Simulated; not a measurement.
# O6Cr2, a composed functional: a self-consistent calculation at fixed positions

Program: an electronic-structure code (development build), plane waves with its own PAW datasets. The cell is strained, with displaced atoms. It was generated, and needn't be a real material.

## Input

Lengths are in Å, energies in eV and positions fractional. Keys for the starting density, mixing and convergence are left out.

```yaml
crystal:
  lattice:
    - [2.44302862, 4.33661049, -0.01782667]
    - [2.46017168, -4.34620476, -0.02253353]
    - [0.04840022, -0.00315899, -5.79585386]
  atoms:
    - { symbol: O, position: [0.14087438, 0.4675468, 0.74845791] }
    - { symbol: O, position: [0.4582989, 0.13575499, 0.24532535] }
    - { symbol: Cr, position: [0.89960515, 0.11063426, 0.74035262] }
    - { symbol: Cr, position: [0.10377741, 0.90834174, 0.2459413] }
    - { symbol: O, position: [0.88340378, 0.87763217, 0.99630694] }
    - { symbol: O, position: [0.87059119, 0.88001287, 0.50057301] }
    - { symbol: O, position: [0.64880604, 0.19798512, 0.74571373] }
    - { symbol: O, position: [0.20848263, 0.65541777, 0.24870892] }
kpoints:
  mp_grid: { grid: [3, 3, 2], shift: [0, 0, 0] }
magnetization:
  spin_polarized: false
scf:
  occupations: { method: fermi_dirac, width: 0.0505 }
hamiltonian:
  pseudopotentials: { kind: paw }
  xc: { preset: r2scan0, exx: 0.31 }
basis:
  ecutwfc: 500
```

## Result

The hybrid ran on the mesh above. Its free energy and density were then corrected to a 4×4×3 mesh, by adding the change that an r2SCAN run showed between the two meshes.

- Free energy: -10159.8221 eV per cell, -1269.9778 eV per atom (its zero depends on the PAW datasets)
- Valence electrons: 64
- k-points at the start of the run: 10
- Spin: not polarised

Electrons near each atom are the smooth valence density's integral over a sphere (radii in Å: O 0.95, Cr 1.40). The spheres may overlap, only waves up to 11 Å⁻¹ are summed, and the values aren't ionic charges.

| Atom | Electrons |
|---|---|
| O 1 | 5.73 |
| O 2 | 5.77 |
| Cr 3 | 16.61 |
| Cr 4 | 16.38 |
| O 5 | 5.72 |
| O 6 | 5.74 |
| O 7 | 5.78 |
| O 8 | 5.67 |

Long-wave Fourier components of the smooth valence density, as its integral over the cell times exp(-iG·r), in electrons:

| h k l | d, Å | Re | Im |
|---|---|---|---|
| 0 0 1 | 5.795 | -0.40 | 0.13 |
| 1 -1 0 | 4.341 | 2.19 | 0.51 |
| 0 1 0 | 4.276 | 22.0 | 0.69 |
| 1 0 0 | 4.262 | 21.3 | 0.94 |
| 1 -1 -1 | 3.476 | 24.3 | -0.48 |
| 1 -1 1 | 3.473 | -24.3 | -2.34 |
| 0 1 1 | 3.466 | 17.2 | -3.65 |
| 1 0 1 | 3.457 | -17.9 | 2.90 |
| 0 1 -1 | 3.417 | -17.6 | 4.86 |
| 1 0 -1 | 3.411 | 17.7 | -4.72 |
| 0 0 2 | 2.898 | -26.1 | -2.01 |
| 1 -2 0 | 2.497 | 5.67 | -14.5 |
| 2 -1 0 | 2.488 | 5.37 | 13.9 |
| 1 1 0 | 2.451 | 14.5 | 16.8 |

This state isn't known to be the ground state.
